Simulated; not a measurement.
# Sn2Ta6, PBE: a self-consistent calculation at fixed positions

Program: an electronic-structure code (development build), plane waves with its own PAW datasets. The cell matches entry 4123983 of the Crystallography Open Database, at 0.997 times its volume per atom.

## Input

Lengths are in Å, energies in eV and positions fractional. Keys for the starting density, mixing and convergence are left out.

```yaml
crystal:
  lattice:
    - [5.270449, 0.0, 0.0]
    - [0.0, 5.270449, 0.0]
    - [0.0, 0.0, 5.270449]
  atoms:
    - { symbol: Sn, position: [0.0, 0.0, 0.0] }
    - { symbol: Sn, position: [0.5, 0.5, 0.5] }
    - { symbol: Ta, position: [0.25, 0.0, 0.5] }
    - { symbol: Ta, position: [0.5, 0.75, 0.0] }
    - { symbol: Ta, position: [0.75, 0.0, 0.5] }
    - { symbol: Ta, position: [0.5, 0.25, 0.0] }
    - { symbol: Ta, position: [0.0, 0.5, 0.75] }
    - { symbol: Ta, position: [0.0, 0.5, 0.25] }
kpoints:
  mp_grid: { grid: [4, 4, 4], shift: [0.5, 0.5, 0.5] }
magnetization:
  spin_polarized: false
scf:
  occupations: { method: fermi_dirac }
  lower_state_search: "off"
hamiltonian:
  pseudopotentials: { kind: paw }
  xc: pbe
basis:
  ecutwfc: 420
```

## Result

- Free energy: -71642.2898 eV per cell, -8955.2862 eV per atom (its zero depends on the PAW datasets)
- Energy extrapolated to zero smearing: -71642.1493 eV per cell
- Valence electrons: 106
- k-points at the start of the run: 4
- Spin: not polarised

Electrons near each atom are the smooth valence density's integral over a sphere (radii in Å: Sn 1.40, Ta 1.40). The spheres may overlap, only waves up to 11 Å⁻¹ are summed, and the values aren't ionic charges.

| Atom | Electrons |
|---|---|
| Sn 1 | 12.64 |
| Sn 2 | 12.64 |
| Ta 3 | 11.33 |
| Ta 4 | 11.33 |
| Ta 5 | 11.33 |
| Ta 6 | 11.33 |
| Ta 7 | 11.33 |
| Ta 8 | 11.33 |

Long-wave Fourier components of the smooth valence density, as its integral over the cell times exp(-iG·r), in electrons:

| h k l | d, Å | Re | Im |
|---|---|---|---|
| 0 1 1 | 3.727 | 2.78 | 0.00 |
| 0 1 -1 | 3.727 | 2.78 | 0.00 |
| 1 0 1 | 3.727 | 2.78 | 0.00 |
| 1 0 -1 | 3.727 | 2.78 | 0.00 |
| 1 1 0 | 3.727 | 2.78 | 0.00 |
| 1 -1 0 | 3.727 | 2.78 | 0.00 |
| 0 0 2 | 2.635 | 25.7 | 0.00 |
| 0 2 0 | 2.635 | 25.7 | 0.00 |
| 2 0 0 | 2.635 | 25.7 | 0.00 |
| 0 1 2 | 2.357 | 18.4 | 0.00 |
| 0 1 -2 | 2.357 | 18.4 | 0.00 |
| 0 2 1 | 2.357 | -18.4 | 0.00 |
| 0 2 -1 | 2.357 | -18.4 | 0.00 |
| 1 0 2 | 2.357 | -18.4 | 0.00 |

This state isn't known to be the ground state.
